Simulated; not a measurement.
# CH3F, r2SCAN: a self-consistent calculation at fixed positions

Program: an electronic-structure code (development build), plane waves with its own PAW datasets. The system is an isolated atom, molecule or cluster in a periodic box.

## Input

Lengths are in Å, energies in eV and positions fractional. Keys for the starting density, mixing and convergence are left out.

```yaml
crystal:
  lattice:
    - [11.663959, 0.0, 0.0]
    - [0.0, 11.481646, 0.0]
    - [0.0, 0.0, 11.392612]
  atoms:
    - { symbol: C, position: [0.514271787, 0.504416881, 0.477146075] }
    - { symbol: H, position: [0.490086789, 0.569498692, 0.433865694] }
    - { symbol: H, position: [0.576227616, 0.451487286, 0.436165399] }
    - { symbol: H, position: [0.541910776, 0.517896077, 0.566134306] }
    - { symbol: F, position: [0.423772384, 0.430501308, 0.475788727] }
kpoints:
  mp_grid: { grid: [1, 1, 1], shift: [0.0, 0.0, 0.0] }
magnetization:
  spin_polarized: false
scf:
  occupations: { method: fermi_dirac }
  lower_state_search: "off"
hamiltonian:
  pseudopotentials: { kind: paw }
  xc: r2scan
basis:
  ecutwfc: 500
```

## Result

- Free energy: -1108.4900 eV per cell, -221.6980 eV per atom (its zero depends on the PAW datasets)
- Energy extrapolated to zero smearing: -1108.4900 eV per cell
- Valence electrons: 14
- k-points at the start of the run: 1
- Spin: not polarised

Electrons near each atom are the smooth valence density's integral over a sphere (radii in Å: C 1.06, H 0.66, F 0.96). The spheres may overlap, only waves up to 11 Å⁻¹ are summed, and the values aren't ionic charges.

| Atom | Electrons |
|---|---|
| C 1 | 5.16 |
| H 2 | 1.11 |
| H 3 | 0.94 |
| H 4 | 0.91 |
| F 5 | 6.89 |

Long-wave Fourier components of the smooth valence density, as its integral over the cell times exp(-iG·r), in electrons:

| h k l | d, Å | Re | Im |
|---|---|---|---|
| 1 0 0 | 11.664 | -12.7 | -2.31 |
| 0 1 0 | 11.482 | -12.8 | -2.67 |
| 0 0 1 | 11.393 | -13.3 | -1.97 |
| 1 1 0 | 8.182 | 10.4 | 4.25 |
| 1 -1 0 | 8.182 | 12.9 | -0.28 |
| 1 0 1 | 8.150 | 11.6 | 4.06 |
| 1 0 -1 | 8.150 | 12.4 | 0.51 |
| 0 1 1 | 8.087 | 11.7 | 4.38 |
| 0 1 -1 | 8.087 | 12.6 | 0.83 |
| 1 1 1 | 6.646 | -9.11 | -5.63 |
| 1 1 -1 | 6.646 | -10.5 | -2.72 |
| 1 -1 1 | 6.646 | -12.3 | -1.50 |
| 1 -1 -1 | 6.646 | -12.2 | 1.99 |
| 2 0 0 | 5.832 | 9.23 | 3.80 |

This state isn't known to be the ground state.
